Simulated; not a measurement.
# Sb4YCs, PBE: a self-consistent calculation at fixed positions

Program: an electronic-structure code (development build), plane waves with its own PAW datasets. The cell is a known structure type with other elements put in, then strained and with its atoms displaced. It was generated, and needn't be a real material.

## Input

Lengths are in Å, energies in eV and positions fractional. Keys for the starting density, mixing and convergence are left out.

```yaml
crystal:
  lattice:
    - [4.978538, -0.006168, -0.020222]
    - [-2.494611, 4.265142, 0.00659]
    - [-0.032191, -0.006472, 7.899443]
  atoms:
    - { symbol: Sb, position: [0.638735, 0.340457, 0.227946] }
    - { symbol: Sb, position: [0.683835, 0.307611, 0.765519] }
    - { symbol: Sb, position: [0.330773, 0.708827, 0.291739] }
    - { symbol: Sb, position: [0.336583, 0.733245, 0.708309] }
    - { symbol: "Y", position: [0.033689, 0.049245, 0.002829] }
    - { symbol: Cs, position: [0.035464, 0.013265, 0.477895] }
kpoints:
  mp_grid: { grid: [4, 4, 3], shift: [0.5, 0.5, 0.5] }
magnetization:
  spin_polarized: false
scf:
  occupations: { method: fermi_dirac }
  lower_state_search: "off"
hamiltonian:
  pseudopotentials: { kind: paw }
  xc: pbe
basis:
  ecutwfc: 420
```

## Result

- Free energy: -35455.7393 eV per cell, -5909.2899 eV per atom (its zero depends on the PAW datasets)
- Energy extrapolated to zero smearing: -35455.6888 eV per cell
- Valence electrons: 80
- k-points at the start of the run: 24
- Spin: not polarised

Electrons near each atom are the smooth valence density's integral over a sphere (radii in Å: Sb 1.40, Y 1.40, Cs 1.40). The spheres may overlap, only waves up to 11 Å⁻¹ are summed, and the values aren't ionic charges.

| Atom | Electrons |
|---|---|
| Sb 1 | 13.23 |
| Sb 2 | 13.29 |
| Sb 3 | 13.20 |
| Sb 4 | 13.27 |
| Y 5 | 8.75 |
| Cs 6 | 6.86 |

Long-wave Fourier components of the smooth valence density, as its integral over the cell times exp(-iG·r), in electrons:

| h k l | d, Å | Re | Im |
|---|---|---|---|
| 0 0 1 | 7.899 | -1.76 | -1.12 |
| 1 -1 0 | 4.304 | -16.4 | -4.09 |
| 1 0 0 | 4.294 | -11.2 | -3.16 |
| 0 1 0 | 4.262 | -2.25 | -0.64 |
| 0 0 2 | 3.950 | -28.4 | 0.15 |
| 1 -1 -1 | 3.789 | 6.93 | 1.52 |
| 1 0 -1 | 3.785 | 5.45 | 4.81 |
| 1 -1 1 | 3.769 | 3.33 | -10.2 |
| 1 0 1 | 3.760 | 1.54 | 7.69 |
| 0 1 -1 | 3.753 | 1.11 | -11.8 |
| 0 1 1 | 3.748 | 2.38 | -6.38 |
| 1 -1 -2 | 2.919 | 28.9 | 3.94 |
| 1 0 -2 | 2.918 | 23.4 | -4.39 |
| 1 -1 2 | 2.901 | 25.9 | 4.67 |

This state isn't known to be the ground state.
